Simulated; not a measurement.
# Ca2Rh2In8, PBE: a self-consistent calculation at fixed positions

Program: an electronic-structure code (development build), plane waves with its own PAW datasets. The cell is a known structure type with other elements put in, then strained and with its atoms displaced. It was generated, and needn't be a real material.

## Input

Lengths are in Å, energies in eV and positions fractional. Keys for the starting density, mixing and convergence are left out.

```yaml
crystal:
  lattice:
    - [4.533069, 0.022878, 0.091404]
    - [2.223758, -8.082384, 0.052844]
    - [-0.146378, 0.006117, -7.038892]
  atoms:
    - { symbol: Ca, position: [0.32095, 0.284214, 0.749191] }
    - { symbol: Ca, position: [0.610701, 0.743569, 0.268454] }
    - { symbol: Rh, position: [0.707601, 0.557348, 0.748815] }
    - { symbol: Rh, position: [0.307322, 0.427007, 0.244298] }
    - { symbol: In, position: [0.21318, 0.643782, 0.976463] }
    - { symbol: In, position: [0.904209, 0.359562, 0.41872] }
    - { symbol: In, position: [0.869038, 0.407633, 0.069227] }
    - { symbol: In, position: [0.217186, 0.598792, 0.539726] }
    - { symbol: In, position: [0.522104, 0.895617, 0.759748] }
    - { symbol: In, position: [0.490607, 0.125052, 0.250298] }
    - { symbol: In, position: [0.000639, 0.0352, 0.965672] }
    - { symbol: In, position: [0.054235, 0.978738, 0.504626] }
kpoints:
  mp_grid: { grid: [4, 3, 3], shift: [0.5, 0.5, 0.5] }
magnetization:
  spin_polarized: false
scf:
  occupations: { method: fermi_dirac }
  lower_state_search: "off"
hamiltonian:
  pseudopotentials: { kind: paw }
  xc: pbe
basis:
  ecutwfc: 420
```

## Result

- Free energy: -61222.9619 eV per cell, -5101.9135 eV per atom (its zero depends on the PAW datasets)
- Energy extrapolated to zero smearing: -61222.8741 eV per cell
- Valence electrons: 158
- k-points at the start of the run: 18
- Spin: not polarised

Electrons near each atom are the smooth valence density's integral over a sphere (radii in Å: Ca 1.40, Rh 1.40, In 1.40). The spheres may overlap, only waves up to 11 Å⁻¹ are summed, and the values aren't ionic charges.

| Atom | Electrons |
|---|---|
| Ca 1 | 8.55 |
| Ca 2 | 8.53 |
| Rh 3 | 16.36 |
| Rh 4 | 16.85 |
| In 5 | 11.64 |
| In 6 | 11.86 |
| In 7 | 11.98 |
| In 8 | 11.75 |
| In 9 | 11.59 |
| In 10 | 11.62 |
| In 11 | 11.51 |
| In 12 | 11.53 |

Long-wave Fourier components of the smooth valence density, as the integral over the cell of the density times exp(-iG·r), in electrons:

| h k l | d, Å | Re | Im |
|---|---|---|---|
| 0 1 0 | 8.094 | -24.8 | -2.86 |
| 0 0 1 | 7.035 | 0.44 | -3.10 |
| 0 1 -1 | 5.315 | 18.2 | -5.68 |
| 0 1 1 | 5.304 | -19.3 | 5.09 |
| 1 0 0 | 4.374 | 1.49 | -10.5 |
| 1 1 0 | 4.351 | -1.86 | -6.62 |
| 0 2 0 | 4.047 | 27.4 | 2.10 |
| 1 0 -1 | 3.781 | 6.42 | 3.32 |
| 1 1 -1 | 3.768 | -14.5 | -3.12 |
| 1 0 1 | 3.651 | -7.17 | 3.56 |
| 1 1 1 | 3.636 | 16.4 | 2.08 |
| 0 0 2 | 3.517 | -11.8 | 3.68 |
| 0 2 -1 | 3.511 | -8.70 | -11.6 |
| 0 2 1 | 3.505 | 9.22 | 0.59 |

This state isn't known to be the ground state.
